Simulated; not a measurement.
# O8Ta2Lu2B, a composed functional: a self-consistent calculation at fixed positions

Program: an electronic-structure code (development build), plane waves with its own PAW datasets. The cell is a crystal's, with a point defect. It was generated, and needn't be a real material.

## Input

Lengths are in Å, energies in eV and positions fractional. Keys for the starting density, mixing and convergence are left out.

```yaml
crystal:
  lattice:
    - [5.452592, -0.047393, 0.074294]
    - [-0.049057, 5.654744, -0.060748]
    - [-0.486535, -0.051526, 5.08672]
  atoms:
    - { symbol: O, position: [0.11979, 0.076696, 0.232153] }
    - { symbol: O, position: [0.402029, 0.092062, 0.728976] }
    - { symbol: O, position: [0.898788, 0.976242, 0.777212] }
    - { symbol: O, position: [0.617591, 0.891206, 0.219341] }
    - { symbol: O, position: [0.476125, 0.432505, 0.270989] }
    - { symbol: O, position: [0.00839, 0.426861, 0.712473] }
    - { symbol: O, position: [0.496823, 0.542114, 0.708268] }
    - { symbol: O, position: [0.043214, 0.568658, 0.256883] }
    - { symbol: Ta, position: [0.264056, 0.327716, 0.998107] }
    - { symbol: Ta, position: [0.795419, 0.709622, 0.020442] }
    - { symbol: Lu, position: [0.248942, 0.759477, 0.499353] }
    - { symbol: Lu, position: [0.73786, 0.253865, 0.475511] }
    - { symbol: B, position: [0.811676, 0.088217, 0.037476] }
kpoints:
  mp_grid: { grid: [4, 3, 4], shift: [0.0, 0.0, 0.5] }
magnetization:
  spin_polarized: false
scf:
  occupations: { method: fermi_dirac, width: 0.0337 }
  lower_state_search: "off"
hamiltonian:
  pseudopotentials: { kind: paw }
  xc: { exchange: { rpw86: 0.13, rpbe: 0.87 }, correlation: pbe }
total_charge: -1
basis:
  ecutwfc: 420
```

## Result

- Free energy: -54118.0299 eV per cell, -4162.9254 eV per atom (its zero depends on the PAW datasets)
- Energy extrapolated to zero smearing: -54118.0145 eV per cell
- Valence electrons: 128
- k-points at the start of the run: 24
- Spin: not polarised

Electrons near each atom are the smooth valence density's integral over a sphere (radii in Å: O 0.95, Ta 1.40, Lu 1.40, B 1.15). The spheres may overlap, only waves up to 11 Å⁻¹ are summed, and the values aren't ionic charges.

| Atom | Electrons |
|---|---|
| O 1 | 5.70 |
| O 2 | 5.69 |
| O 3 | 5.78 |
| O 4 | 5.84 |
| O 5 | 5.93 |
| O 6 | 5.80 |
| O 7 | 5.72 |
| O 8 | 5.92 |
| Ta 9 | 11.69 |
| Ta 10 | 12.03 |
| Lu 11 | 23.33 |
| Lu 12 | 23.27 |
| B 13 | 3.24 |

Long-wave Fourier components of the smooth valence density, as its integral over the cell times exp(-iG·r), in electrons:

| h k l | d, Å | Re | Im |
|---|---|---|---|
| 0 1 0 | 5.653 | -5.74 | -2.87 |
| 1 0 0 | 5.434 | 0.94 | -0.94 |
| 0 0 1 | 5.092 | -22.5 | -5.19 |
| 1 -1 0 | 3.956 | -17.5 | 0.44 |
| 1 1 0 | 3.881 | 21.1 | 7.39 |
| 1 0 -1 | 3.877 | 2.53 | 3.55 |
| 0 1 -1 | 3.825 | -2.07 | 0.03 |
| 0 1 1 | 3.744 | 1.37 | 1.47 |
| 1 0 1 | 3.572 | 7.33 | 2.76 |
| 1 1 -1 | 3.202 | -48.7 | 6.17 |
| 1 -1 -1 | 3.194 | 48.4 | 3.12 |
| 1 -1 1 | 3.058 | 46.1 | 5.44 |
| 1 1 1 | 2.983 | -43.2 | 3.94 |
| 0 2 0 | 2.827 | -20.2 | 3.06 |

This state isn't known to be the ground state.
